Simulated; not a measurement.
# AlPO4Hf2Si2Se2, r2SCAN: a self-consistent calculation at fixed positions

Program: an electronic-structure code (development build), plane waves with its own PAW datasets. The cell is a stack of two films. It was generated, and needn't be a real material.

## Input

Lengths are in Å, energies in eV and positions fractional. Keys for the starting density, mixing and convergence are left out.

```yaml
crystal:
  lattice:
    - [3.97154, 0.146187, -0.006595]
    - [-0.11701, -3.105586, 0.022653]
    - [-0.023017, -0.098778, 13.348799]
  atoms:
    - { symbol: Al, position: [0.684483, 0.889453, 0.217026] }
    - { symbol: P, position: [0.178697, 0.468398, 0.088726] }
    - { symbol: O, position: [0.000461, 0.031572, 0.151783] }
    - { symbol: O, position: [0.320218, 0.979021, 0.05533] }
    - { symbol: O, position: [0.484499, 0.496742, 0.163004] }
    - { symbol: O, position: [0.833009, 0.531211, 0.028163] }
    - { symbol: Hf, position: [0.034488, 0.166385, 0.379863] }
    - { symbol: Hf, position: [0.592083, 0.692837, 0.723632] }
    - { symbol: Si, position: [0.579535, 0.18755, 0.886743] }
    - { symbol: Si, position: [0.046044, 0.749815, 0.894667] }
    - { symbol: Se, position: [0.041409, 0.196128, 0.632398] }
    - { symbol: Se, position: [0.593661, 0.721707, 0.465321] }
kpoints:
  mp_grid: { grid: [5, 6, 2], shift: [0.0, 0.5, 0.5] }
magnetization:
  spin_polarized: false
scf:
  occupations: { method: fermi_dirac }
  lower_state_search: "off"
hamiltonian:
  pseudopotentials: { kind: paw }
  xc: r2scan
basis:
  ecutwfc: 500
```

## Result

- Free energy: -47270.1752 eV per cell, -3939.1813 eV per atom (its zero depends on the PAW datasets)
- Energy extrapolated to zero smearing: -47270.0921 eV per cell
- Valence electrons: 124
- k-points at the start of the run: 30
- Spin: not polarised

Electrons near each atom are the smooth valence density's integral over a sphere (radii in Å: Al 1.40, P 1.39, O 0.95, Hf 1.40, Si 1.40, Se 1.40). The spheres may overlap, only waves up to 11 Å⁻¹ are summed, and the values aren't ionic charges.

| Atom | Electrons |
|---|---|
| Al 1 | 4.80 |
| P 2 | 8.78 |
| O 3 | 6.09 |
| O 4 | 6.00 |
| O 5 | 6.14 |
| O 6 | 5.85 |
| Hf 7 | 24.01 |
| Hf 8 | 24.03 |
| Si 9 | 3.60 |
| Si 10 | 3.54 |
| Se 11 | 15.22 |
| Se 12 | 15.29 |

Long-wave Fourier components of the smooth valence density, as its integral over the cell times exp(-iG·r), in electrons:

| h k l | d, Å | Re | Im |
|---|---|---|---|
| 0 0 1 | 13.348 | -20.2 | 2.46 |
| 0 0 2 | 6.674 | -2.87 | -6.72 |
| 0 0 3 | 4.449 | 17.3 | -41.8 |
| 1 0 0 | 3.963 | 5.73 | 9.29 |
| 1 0 -1 | 3.802 | 3.57 | 13.4 |
| 1 0 1 | 3.797 | -19.0 | -23.1 |
| 1 0 -2 | 3.412 | 9.91 | -12.0 |
| 1 0 2 | 3.404 | 6.18 | 3.06 |
| 0 0 4 | 3.337 | -13.1 | 23.5 |
| 0 1 0 | 3.099 | 3.87 | 2.32 |
| 0 1 1 | 3.028 | -23.1 | -3.40 |
| 0 1 -1 | 3.009 | 9.92 | 14.1 |
| 1 0 -3 | 2.963 | 13.3 | -13.8 |
| 1 0 3 | 2.956 | 28.3 | 7.31 |

This state isn't known to be the ground state.
